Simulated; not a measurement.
# TiSe3O2La2, r2SCAN: a self-consistent calculation at fixed positions

Program: an electronic-structure code (development build), plane waves with its own PAW datasets. The cell is a stack of two films. It was generated, and needn't be a real material.

## Input

Lengths are in Å, energies in eV and positions fractional. Keys for the starting density, mixing and convergence are left out.

```yaml
crystal:
  lattice:
    - [3.962438, -0.059985, -0.055382]
    - [-1.929268, -3.178258, 0.032597]
    - [-0.199378, -0.020393, 14.275968]
  atoms:
    - { symbol: Ti, position: [0.759708, 0.009626, 0.177177], spin: 1.0 }
    - { symbol: Se, position: [0.437734, 0.380713, 0.28043] }
    - { symbol: Se, position: [0.155382, 0.643369, 0.080677] }
    - { symbol: O, position: [0.486298, 0.100924, 0.687902] }
    - { symbol: O, position: [0.78727, 0.734926, 0.538869] }
    - { symbol: La, position: [0.434542, 0.082494, 0.472231] }
    - { symbol: La, position: [0.773938, 0.765505, 0.746265] }
    - { symbol: Se, position: [0.085645, 0.403461, 0.910196] }
kpoints:
  mp_grid: { grid: [5, 6, 2], shift: [0.0, 0.5, 0.5] }
magnetization:
  spin_polarized: true
scf:
  occupations: { method: fermi_dirac }
hamiltonian:
  pseudopotentials: { kind: paw }
  xc: r2scan
basis:
  ecutwfc: 500
```

## Result

- Free energy: -32616.2924 eV per cell, -4077.0366 eV per atom (its zero depends on the PAW datasets)
- Energy extrapolated to zero smearing: -32616.2343 eV per cell
- Valence electrons: 94
- k-points at the start of the run: 30
- Spin: collinear
- Total spin moment of the cell: about 0.2 μB

Electrons near each atom are the smooth valence density's integral over a sphere (radii in Å: Ti 1.40, Se 1.40, O 0.95, La 1.40). The spheres may overlap, only waves up to 11 Å⁻¹ are summed, and the values aren't ionic charges. The spin moments are the program's own, from other spheres that don't overlap.

| Atom | Electrons | Spin moment, μB |
|---|---|---|
| Ti 1 | 10.81 | 0.35 |
| Se 2 | 15.21 | -0.01 |
| Se 3 | 15.13 | -0.05 |
| O 4 | 5.71 | 0.00 |
| O 5 | 5.65 | 0.00 |
| La 6 | 8.22 | 0.00 |
| La 7 | 8.28 | -0.01 |
| Se 8 | 14.96 | -0.08 |

Long-wave Fourier components of the smooth valence density, as its integral over the cell times exp(-iG·r), in electrons:

| h k l | d, Å | Re | Im |
|---|---|---|---|
| 0 0 1 | 14.272 | 10.7 | -9.50 |
| 0 0 2 | 7.136 | -5.71 | -6.26 |
| 0 0 3 | 4.757 | -7.38 | 4.55 |
| 0 0 4 | 3.568 | 5.41 | 2.67 |
| 1 0 0 | 3.418 | -1.44 | -5.00 |
| 1 0 -1 | 3.341 | 26.1 | -21.4 |
| 1 -1 0 | 3.323 | -2.56 | 6.22 |
| 1 0 1 | 3.307 | 16.6 | -2.27 |
| 1 -1 -1 | 3.255 | -17.2 | 24.9 |
| 1 -1 1 | 3.219 | -15.7 | 15.1 |
| 0 1 0 | 3.207 | -9.34 | -1.63 |
| 0 1 1 | 3.131 | -17.1 | 5.05 |
| 0 1 -1 | 3.127 | -10.2 | -1.06 |
| 1 0 -2 | 3.110 | 9.19 | -9.78 |

This state isn't known to be the ground state.
